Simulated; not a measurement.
# F6EuBiCs2, r2SCAN: a self-consistent calculation at fixed positions

Program: an electronic-structure code (development build), plane waves with its own PAW datasets. The cell is a slab in vacuum. It was generated, and needn't be a real material.

## Input

Lengths are in Å, energies in eV and positions fractional. Keys for the starting density, mixing and convergence are left out.

```yaml
crystal:
  lattice:
    - [9.113184, 0.0, 0.0]
    - [0.040793, 6.301519, 0.0]
    - [0.0, 0.0, 12.753503]
  atoms:
    - { symbol: F, position: [0.61323, 0.376771, 0.181727] }
    - { symbol: F, position: [0.387476, 0.636674, 0.075826] }
    - { symbol: F, position: [0.160801, 0.36249, 0.205245] }
    - { symbol: F, position: [0.879766, 0.645549, 0.066078] }
    - { symbol: F, position: [0.887389, 0.121539, 0.058811] }
    - { symbol: F, position: [0.368418, 0.139573, 0.075735] }
    - { symbol: Eu, position: [0.870064, 0.361433, 0.195054] }
    - { symbol: Bi, position: [0.375425, 0.362601, 0.198832] }
    - { symbol: Cs, position: [0.644211, 0.865932, 0.192846] }
    - { symbol: Cs, position: [0.138782, 0.869859, 0.198539] }
kpoints:
  mp_grid: { grid: [2, 3, 1], shift: [0.0, 0.5, 0.0] }
magnetization:
  spin_polarized: false
scf:
  occupations: { method: fermi_dirac }
  lower_state_search: standard
hamiltonian:
  pseudopotentials: { kind: paw }
  xc: r2scan
basis:
  ecutwfc: 500
```

## Result

- Free energy: -37420.0701 eV per cell, -3742.0070 eV per atom (its zero depends on the PAW datasets)
- Energy extrapolated to zero smearing: -37419.9381 eV per cell
- Valence electrons: 92
- k-points at the start of the run: 4
- Spin: not polarised

Electrons near each atom are the smooth valence density's integral over a sphere (radii in Å: F 0.96, Eu 1.40, Bi 1.40, Cs 1.40). The spheres may overlap, only waves up to 11 Å⁻¹ are summed, and the values aren't ionic charges.

| Atom | Electrons |
|---|---|
| F 1 | 6.75 |
| F 2 | 6.65 |
| F 3 | 6.80 |
| F 4 | 6.66 |
| F 5 | 6.66 |
| F 6 | 6.68 |
| Eu 7 | 14.71 |
| Bi 8 | 12.89 |
| Cs 9 | 6.67 |
| Cs 10 | 6.67 |

Long-wave Fourier components of the smooth valence density, as its integral over the cell times exp(-iG·r), in electrons:

| h k l | d, Å | Re | Im |
|---|---|---|---|
| 0 0 1 | 12.754 | 46.1 | -68.8 |
| 1 0 0 | 9.113 | 0.00 | 0.29 |
| 1 0 1 | 7.415 | -0.65 | 2.22 |
| 1 0 -1 | 7.415 | 0.84 | 0.56 |
| 0 0 2 | 6.377 | -23.9 | -54.3 |
| 0 1 0 | 6.301 | -16.8 | -19.7 |
| 0 1 1 | 5.649 | -23.6 | 10.0 |
| 0 1 -1 | 5.649 | 13.3 | -22.2 |
| 1 0 2 | 5.225 | 2.00 | 3.81 |
| 1 0 -2 | 5.225 | 0.26 | 0.27 |
| 1 1 0 | 5.199 | 0.83 | -0.40 |
| 1 -1 0 | 5.167 | 3.18 | -0.52 |
| 1 1 1 | 4.814 | 0.86 | -0.63 |
| 1 1 -1 | 4.814 | 1.51 | -0.27 |

This state isn't known to be the ground state.
